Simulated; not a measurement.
# Se4IMo2, PBE: a self-consistent calculation at fixed positions

Program: an electronic-structure code (development build), plane waves with its own PAW datasets. The cell is a known structure type with other elements put in, then strained and with its atoms displaced. It was generated, and needn't be a real material.

## Input

Lengths are in Å, energies in eV and positions fractional. Keys for the starting density, mixing and convergence are left out.

```yaml
crystal:
  lattice:
    - [0.019881, 3.689509, 0.018437]
    - [6.710172, 0.036548, 0.015562]
    - [-3.026257, 1.795098, -6.552491]
  atoms:
    - { symbol: Se, position: [0.391237, 0.967923, 0.270878] }
    - { symbol: Se, position: [0.619971, 0.026891, 0.710917] }
    - { symbol: I, position: [0.975108, 0.008982, 0.011321] }
    - { symbol: Se, position: [0.902882, 0.454529, 0.223585] }
    - { symbol: Se, position: [0.120832, 0.540824, 0.764659] }
    - { symbol: Mo, position: [0.258033, 0.697097, 0.502708] }
    - { symbol: Mo, position: [0.770132, 0.314248, 0.52722] }
kpoints:
  mp_grid: { grid: [5, 3, 3], shift: [0.0, 0.5, 0.0] }
magnetization:
  spin_polarized: false
scf:
  occupations: { method: fermi_dirac }
  lower_state_search: "off"
hamiltonian:
  pseudopotentials: { kind: paw }
  xc: pbe
basis:
  ecutwfc: 420
```

## Result

- Free energy: -39299.6332 eV per cell, -5614.2333 eV per atom (its zero depends on the PAW datasets)
- Energy extrapolated to zero smearing: -39299.5519 eV per cell
- Valence electrons: 109
- k-points at the start of the run: 23
- Spin: not polarised

Electrons near each atom are the smooth valence density's integral over a sphere (radii in Å: Se 1.40, I 1.40, Mo 1.40). The spheres may overlap, only waves up to 11 Å⁻¹ are summed, and the values aren't ionic charges.

| Atom | Electrons |
|---|---|
| Se 1 | 14.97 |
| Se 2 | 14.99 |
| I 3 | 15.10 |
| Se 4 | 15.00 |
| Se 5 | 15.20 |
| Mo 6 | 12.38 |
| Mo 7 | 12.42 |

Long-wave Fourier components of the smooth valence density, as its integral over the cell times exp(-iG·r), in electrons:

| h k l | d, Å | Re | Im |
|---|---|---|---|
| 0 0 1 | 6.554 | -11.0 | 1.05 |
| 0 1 0 | 6.083 | 6.54 | -0.46 |
| 0 1 -1 | 5.859 | 14.8 | 0.93 |
| 0 1 1 | 3.741 | 10.1 | -3.02 |
| 0 1 -2 | 3.585 | 11.4 | 0.95 |
| 1 0 0 | 3.561 | 12.4 | 0.96 |
| 1 0 1 | 3.542 | 14.6 | 0.42 |
| 0 2 -1 | 3.351 | 2.76 | 0.18 |
| 0 0 2 | 3.277 | -16.4 | -8.69 |
| 1 1 0 | 3.248 | -1.47 | 0.24 |
| 1 -1 1 | 3.217 | 6.89 | -0.32 |
| 0 2 0 | 3.042 | 37.9 | 0.89 |
| 0 2 -2 | 2.929 | -38.5 | 1.03 |
| 1 1 1 | 2.926 | -35.9 | 3.07 |

This state isn't known to be the ground state.
